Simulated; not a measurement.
# Ba2F2Zn2Si2, a composed functional: a self-consistent calculation at fixed positions

Program: an electronic-structure code (development build), plane waves with its own PAW datasets. The cell is a known structure type with other elements put in, at an estimated volume, with no exact symmetry. It was generated, and needn't be a real material.

## Input

Lengths are in Å, energies in eV and positions fractional. Keys for the starting density, mixing and convergence are left out.

```yaml
crystal:
  lattice:
    - [4.05944791, 0.01636322, -0.05117649]
    - [0.01636322, 4.05701544, -0.00499391]
    - [-0.11275696, -0.01100252, 9.19310632]
  atoms:
    - { symbol: Ba, position: [0.746986, 0.72009, 0.348428] }
    - { symbol: Ba, position: [0.291585, 0.252333, 0.634594] }
    - { symbol: F, position: [0.175802, 0.746146, 0.527032] }
    - { symbol: F, position: [0.752031, 0.257447, 0.507397] }
    - { symbol: Zn, position: [0.283338, 0.710171, 0.991739] }
    - { symbol: Zn, position: [0.706544, 0.244057, 0.020269] }
    - { symbol: Si, position: [0.259449, 0.264852, 0.181433] }
    - { symbol: Si, position: [0.722565, 0.724149, 0.835731] }
kpoints:
  mp_grid: { grid: [5, 5, 2], shift: [0.0, 0.5, 0.5] }
magnetization:
  spin_polarized: false
scf:
  occupations: { method: fermi_dirac }
  lower_state_search: "off"
hamiltonian:
  pseudopotentials: { kind: paw }
  xc: { exchange: slater, correlation: lyp }
basis:
  ecutwfc: 420
```

## Result

- Free energy: -20614.5245 eV per cell, -2576.8156 eV per atom (its zero depends on the PAW datasets)
- Energy extrapolated to zero smearing: -20614.4721 eV per cell
- Valence electrons: 66
- k-points at the start of the run: 25
- Spin: not polarised

Electrons near each atom are the smooth valence density's integral over a sphere (radii in Å: Ba 1.40, F 0.96, Zn 1.40, Si 1.40). The spheres may overlap, only waves up to 11 Å⁻¹ are summed, and the values aren't ionic charges.

| Atom | Electrons |
|---|---|
| Ba 1 | 7.49 |
| Ba 2 | 7.61 |
| F 3 | 6.76 |
| F 4 | 6.76 |
| Zn 5 | 11.43 |
| Zn 6 | 11.41 |
| Si 7 | 3.25 |
| Si 8 | 3.20 |

Long-wave Fourier components of the smooth valence density, as its integral over the cell times exp(-iG·r), in electrons:

| h k l | d, Å | Re | Im |
|---|---|---|---|
| 0 0 1 | 9.191 | 1.71 | -0.14 |
| 0 0 2 | 4.596 | 26.6 | -4.25 |
| 1 0 0 | 4.058 | -3.75 | 0.59 |
| 0 1 0 | 4.057 | -4.08 | -0.46 |
| 1 0 -1 | 3.747 | -13.2 | -0.07 |
| 0 1 -1 | 3.715 | -3.15 | 0.11 |
| 0 1 1 | 3.708 | 0.74 | 0.87 |
| 1 0 1 | 3.679 | -0.02 | -0.77 |
| 1 0 -2 | 3.080 | 5.59 | -0.34 |
| 0 0 3 | 3.064 | 10.2 | 3.02 |
| 0 1 -2 | 3.045 | 8.44 | 0.05 |
| 0 1 2 | 3.038 | -12.0 | -1.68 |
| 1 0 2 | 3.005 | -7.76 | 0.26 |
| 1 1 0 | 2.881 | 18.1 | 5.11 |

This state isn't known to be the ground state.
